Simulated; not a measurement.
# S7KP2InZr, r2SCAN: a self-consistent calculation at fixed positions

Program: an electronic-structure code (development build), plane waves with its own PAW datasets. The cell is a crystal's, with a point defect. It was generated, and needn't be a real material.

## Input

Lengths are in Å, energies in eV and positions fractional. Keys for the starting density, mixing and convergence are left out.

```yaml
crystal:
  lattice:
    - [4.585267, 5.219735, 0.040055]
    - [4.753793, -5.36767, 0.090604]
    - [0.950249, 0.015109, -6.333492]
  atoms:
    - { symbol: S, position: [0.712311, 0.621402, 0.297699] }
    - { symbol: S, position: [0.366547, 0.29592, 0.703579] }
    - { symbol: S, position: [0.894419, 0.514058, 0.821623] }
    - { symbol: S, position: [0.48786, 0.105439, 0.172341] }
    - { symbol: K, position: [0.918061, 0.091103, 0.492657] }
    - { symbol: P, position: [0.963857, 0.638948, 0.090977] }
    - { symbol: P, position: [0.350539, 0.04271, 0.926723] }
    - { symbol: In, position: [0.502155, 0.4974, 0.994604] }
    - { symbol: S, position: [0.039196, 0.962747, 0.002443] }
    - { symbol: S, position: [0.180465, 0.533799, 0.26088] }
    - { symbol: S, position: [0.481693, 0.826046, 0.743231] }
    - { symbol: Zr, position: [0.2973, 0.816682, 0.383613] }
kpoints:
  mp_grid: { grid: [3, 3, 3], shift: [0.0, 0.0, 0.0] }
magnetization:
  spin_polarized: false
scf:
  occupations: { method: fermi_dirac }
  lower_state_search: "off"
hamiltonian:
  pseudopotentials: { kind: paw }
  xc: r2scan
basis:
  ecutwfc: 500
```

## Result

- Free energy: -19212.6396 eV per cell, -1601.0533 eV per atom (its zero depends on the PAW datasets)
- Energy extrapolated to zero smearing: -19212.5324 eV per cell
- Valence electrons: 86
- k-points at the start of the run: 14
- Spin: not polarised

Electrons near each atom are the smooth valence density's integral over a sphere (radii in Å: S 1.32, K 1.40, P 1.39, In 1.40, Zr 1.40). The spheres may overlap, only waves up to 11 Å⁻¹ are summed, and the values aren't ionic charges.

| Atom | Electrons |
|---|---|
| S 1 | 5.38 |
| S 2 | 5.28 |
| S 3 | 5.35 |
| S 4 | 5.60 |
| K 5 | 7.79 |
| P 6 | 5.16 |
| P 7 | 5.19 |
| In 8 | 11.35 |
| S 9 | 5.35 |
| S 10 | 5.58 |
| S 11 | 5.30 |
| Zr 12 | 10.04 |

Long-wave Fourier components of the smooth valence density, as its integral over the cell times exp(-iG·r), in electrons:

| h k l | d, Å | Re | Im |
|---|---|---|---|
| 0 1 0 | 7.081 | -3.60 | 9.71 |
| 1 0 0 | 6.855 | -9.85 | -10.5 |
| 0 0 1 | 6.346 | 9.04 | -6.76 |
| 1 -1 0 | 5.292 | 2.01 | -6.81 |
| 0 1 1 | 4.972 | -3.77 | -0.55 |
| 1 0 1 | 4.923 | -11.2 | -1.33 |
| 1 1 0 | 4.626 | 8.20 | -5.89 |
| 0 1 -1 | 4.513 | -19.5 | -1.51 |
| 1 0 -1 | 4.429 | -5.31 | 3.46 |
| 1 -1 1 | 4.082 | 8.31 | -6.81 |
| 1 -1 -1 | 4.046 | 10.4 | -18.5 |
| 1 1 1 | 4.003 | 0.16 | -0.53 |
| 0 2 0 | 3.541 | 13.2 | -5.56 |
| 1 1 -1 | 3.519 | -4.39 | 7.55 |

This state isn't known to be the ground state.
